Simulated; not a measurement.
# Ba2Ir2F8, r2SCAN: a self-consistent calculation at fixed positions

Program: an electronic-structure code (development build), plane waves with its own PAW datasets. The cell is a known structure type with other elements put in, at an estimated volume. It was generated, and needn't be a real material.

## Input

Lengths are in Å, energies in eV and positions fractional. Keys for the starting density, mixing and convergence are left out.

```yaml
crystal:
  lattice:
    - [4.144405, 0.0, 0.0]
    - [2.072202, -7.285131, 0.0]
    - [0.0, 0.0, -5.847985]
  atoms:
    - { symbol: Ba, position: [0.85167, 0.29666, 0.4627] }
    - { symbol: Ba, position: [0.14833, 0.70334, 0.9627] }
    - { symbol: Ir, position: [0.41436, 0.17128, 0.0] }
    - { symbol: Ir, position: [0.58564, 0.82872, 0.5] }
    - { symbol: F, position: [0.30405, 0.3919, 0.195] }
    - { symbol: F, position: [0.69595, 0.6081, 0.695] }
    - { symbol: F, position: [0.33456, 0.33088, 0.7332] }
    - { symbol: F, position: [0.66544, 0.66912, 0.2332] }
    - { symbol: F, position: [0.47498, 0.05004, 0.31] }
    - { symbol: F, position: [0.52502, 0.94996, 0.81] }
    - { symbol: F, position: [0.9213, 0.1574, 0.0083] }
    - { symbol: F, position: [0.0787, 0.8426, 0.5083] }
kpoints:
  mp_grid: { grid: [5, 3, 3], shift: [0.0, 0.0, 0.0] }
magnetization:
  spin_polarized: false
scf:
  occupations: { method: fermi_dirac, width: 0.0494 }
  lower_state_search: "off"
hamiltonian:
  pseudopotentials: { kind: paw }
  xc: r2scan
basis:
  ecutwfc: 500
```

## Result

- Free energy: -42308.1044 eV per cell, -3525.6754 eV per atom (its zero depends on the PAW datasets)
- Energy extrapolated to zero smearing: -42308.0811 eV per cell
- Valence electrons: 110
- k-points at the start of the run: 16
- Spin: not polarised

Electrons near each atom are the smooth valence density's integral over a sphere (radii in Å: Ba 1.40, Ir 1.40, F 0.96). The spheres may overlap, only waves up to 11 Å⁻¹ are summed, and the values aren't ionic charges.

| Atom | Electrons |
|---|---|
| Ba 1 | 7.34 |
| Ba 2 | 7.34 |
| Ir 3 | 16.53 |
| Ir 4 | 16.53 |
| F 5 | 6.80 |
| F 6 | 6.80 |
| F 7 | 6.81 |
| F 8 | 6.81 |
| F 9 | 6.84 |
| F 10 | 6.84 |
| F 11 | 6.78 |
| F 12 | 6.78 |

Long-wave Fourier components of the smooth valence density, as its integral over the cell times exp(-iG·r), in electrons:

| h k l | d, Å | Re | Im |
|---|---|---|---|
| 0 1 0 | 7.285 | 13.1 | 0.00 |
| 0 1 1 | 4.560 | -3.31 | -23.1 |
| 0 1 -1 | 4.560 | 3.31 | -23.1 |
| 1 0 0 | 3.986 | -26.5 | 0.00 |
| 1 1 0 | 3.986 | -26.5 | 0.00 |
| 0 2 0 | 3.643 | -19.5 | 0.00 |
| 1 0 1 | 3.294 | -0.23 | -13.8 |
| 1 0 -1 | 3.294 | 0.23 | -13.8 |
| 1 1 1 | 3.294 | 0.23 | 13.8 |
| 1 1 -1 | 3.294 | -0.23 | 13.8 |
| 1 2 0 | 3.153 | 5.74 | 0.00 |
| 1 -1 0 | 3.153 | 5.74 | 0.00 |
| 0 2 1 | 3.092 | -4.91 | -26.3 |
| 0 2 -1 | 3.092 | 4.91 | -26.3 |

This state isn't known to be the ground state.
